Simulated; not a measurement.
# Hg2Ru6, PBE: a self-consistent calculation at fixed positions

Program: an electronic-structure code (development build), plane waves with its own PAW datasets. The cell is a known structure type with other elements put in, then strained and with its atoms displaced. It was generated, and needn't be a real material.

## Input

Lengths are in Å, energies in eV and positions fractional. Keys for the starting density, mixing and convergence are left out.

```yaml
crystal:
  lattice:
    - [4.329998, -0.007011, -0.04343]
    - [-2.171071, 4.240939, 0.172167]
    - [-0.076968, 0.30788, 8.494427]
  atoms:
    - { symbol: Hg, position: [0.323717, 0.630768, 0.219548] }
    - { symbol: Hg, position: [0.698463, 0.347635, 0.750261] }
    - { symbol: Ru, position: [0.983932, 0.995872, 0.212886] }
    - { symbol: Ru, position: [0.014458, 0.069009, 0.727688] }
    - { symbol: Ru, position: [0.243949, 0.675308, 0.573804] }
    - { symbol: Ru, position: [0.617399, 0.319224, 0.090973] }
    - { symbol: Ru, position: [0.293857, 0.624666, 0.944212] }
    - { symbol: Ru, position: [0.703406, 0.325174, 0.458775] }
kpoints:
  mp_grid: { grid: [5, 4, 2], shift: [0.5, 0.0, 0.0] }
magnetization:
  spin_polarized: false
scf:
  occupations: { method: fermi_dirac }
  lower_state_search: "off"
hamiltonian:
  pseudopotentials: { kind: paw }
  xc: pbe
basis:
  ecutwfc: 420
```

## Result

- Free energy: -62885.8992 eV per cell, -7860.7374 eV per atom (its zero depends on the PAW datasets)
- Energy extrapolated to zero smearing: -62885.5956 eV per cell
- Valence electrons: 136
- k-points at the start of the run: 22
- Spin: not polarised

Electrons near each atom are the smooth valence density's integral over a sphere (radii in Å: Hg 1.40, Ru 1.40). The spheres may overlap, only waves up to 11 Å⁻¹ are summed, and the values aren't ionic charges.

| Atom | Electrons |
|---|---|
| Hg 1 | 19.00 |
| Hg 2 | 19.06 |
| Ru 3 | 14.86 |
| Ru 4 | 14.99 |
| Ru 5 | 14.90 |
| Ru 6 | 14.89 |
| Ru 7 | 14.94 |
| Ru 8 | 14.88 |

Long-wave Fourier components of the smooth valence density, as its integral over the cell times exp(-iG·r), in electrons:

| h k l | d, Å | Re | Im |
|---|---|---|---|
| 0 0 1 | 8.477 | 3.75 | 0.51 |
| 0 0 2 | 4.239 | -20.2 | -21.6 |
| 0 1 0 | 4.229 | -21.0 | -8.61 |
| 0 1 1 | 3.897 | 9.41 | 1.71 |
| 1 -1 0 | 3.857 | -19.3 | 2.65 |
| 1 0 0 | 3.851 | -2.74 | -2.93 |
| 0 1 -1 | 3.680 | -14.6 | 2.97 |
| 1 -1 -1 | 3.578 | 0.49 | 12.1 |
| 1 0 1 | 3.527 | -15.6 | 0.19 |
| 1 0 -1 | 3.485 | 1.21 | -12.2 |
| 1 -1 1 | 3.447 | 17.1 | -0.76 |
| 0 1 2 | 3.107 | -14.5 | 1.78 |
| 1 -1 -2 | 2.926 | -19.6 | -3.15 |
| 0 1 -2 | 2.892 | -15.8 | 7.40 |

This state isn't known to be the ground state.
